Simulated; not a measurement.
# Cd2Er4S8, PBE: a self-consistent calculation at fixed positions

Program: an electronic-structure code (development build), plane waves with its own PAW datasets. The cell is disordered. It was generated, and needn't be a real material.

## Input

Lengths are in Å, energies in eV and positions fractional. Keys for the starting density, mixing and convergence are left out.

```yaml
crystal:
  lattice:
    - [6.702387, 0.279408, 0.529526]
    - [0.035616, 6.658788, 0.509104]
    - [1.069863, -0.509956, 8.454345]
  atoms:
    - { symbol: Cd, position: [0.455543, 0.401469, 0.037426] }
    - { symbol: Cd, position: [0.074284, 0.675097, 0.776642] }
    - { symbol: Er, position: [0.224694, 0.666875, 0.345594] }
    - { symbol: Er, position: [0.842424, 0.111632, 0.87525] }
    - { symbol: Er, position: [0.417989, 0.998259, 0.603689] }
    - { symbol: Er, position: [0.705507, 0.401923, 0.385328] }
    - { symbol: S, position: [0.21578, 0.086, 0.177796] }
    - { symbol: S, position: [0.089391, 0.333036, 0.588952] }
    - { symbol: S, position: [0.705224, 0.657193, 0.685767] }
    - { symbol: S, position: [0.874507, 0.974776, 0.453776] }
    - { symbol: S, position: [0.416047, 0.427735, 0.718179] }
    - { symbol: S, position: [0.567308, 0.964934, 0.22985] }
    - { symbol: S, position: [0.447205, 0.80025, 0.929936] }
    - { symbol: S, position: [0.034833, 0.424945, 0.078816] }
kpoints:
  mp_grid: { grid: [3, 3, 2], shift: [0.5, 0.5, 0.5] }
magnetization:
  spin_polarized: false
scf:
  occupations: { method: fermi_dirac }
  lower_state_search: "off"
hamiltonian:
  pseudopotentials: { kind: paw }
  xc: pbe
basis:
  ecutwfc: 420
```

## Result

- Free energy: -72076.5803 eV per cell, -5148.3272 eV per atom (its zero depends on the PAW datasets)
- Energy extrapolated to zero smearing: -72075.3785 eV per cell
- Valence electrons: 176
- k-points at the start of the run: 9
- Spin: not polarised

Electrons near each atom are the smooth valence density's integral over a sphere (radii in Å: Cd 1.40, Er 1.40, S 1.32). The spheres may overlap, only waves up to 11 Å⁻¹ are summed, and the values aren't ionic charges.

| Atom | Electrons |
|---|---|
| Cd 1 | 18.66 |
| Cd 2 | 18.65 |
| Er 3 | 19.86 |
| Er 4 | 19.81 |
| Er 5 | 19.86 |
| Er 6 | 19.83 |
| S 7 | 5.01 |
| S 8 | 5.18 |
| S 9 | 5.11 |
| S 10 | 5.09 |
| S 11 | 5.17 |
| S 12 | 5.05 |
| S 13 | 5.04 |
| S 14 | 5.15 |

Long-wave Fourier components of the smooth valence density, as its integral over the cell times exp(-iG·r), in electrons:

| h k l | d, Å | Re | Im |
|---|---|---|---|
| 0 0 1 | 8.364 | -7.54 | 11.7 |
| 0 1 0 | 6.669 | -12.7 | -1.74 |
| 1 0 0 | 6.584 | -11.1 | -9.36 |
| 1 0 1 | 5.763 | -0.42 | 15.9 |
| 0 1 1 | 5.230 | -10.1 | 6.17 |
| 0 1 -1 | 5.199 | 2.31 | -34.0 |
| 1 1 0 | 4.808 | 28.5 | 19.2 |
| 1 0 -1 | 4.734 | 6.87 | -9.49 |
| 1 -1 0 | 4.572 | -32.4 | -5.39 |
| 1 1 1 | 4.469 | 3.36 | 4.62 |
| 1 -1 1 | 4.260 | 21.3 | 17.3 |
| 0 0 2 | 4.182 | -2.98 | 21.3 |
| 1 1 -1 | 3.922 | 21.1 | 35.0 |
| 1 0 2 | 3.900 | -47.6 | 36.4 |

This state isn't known to be the ground state.
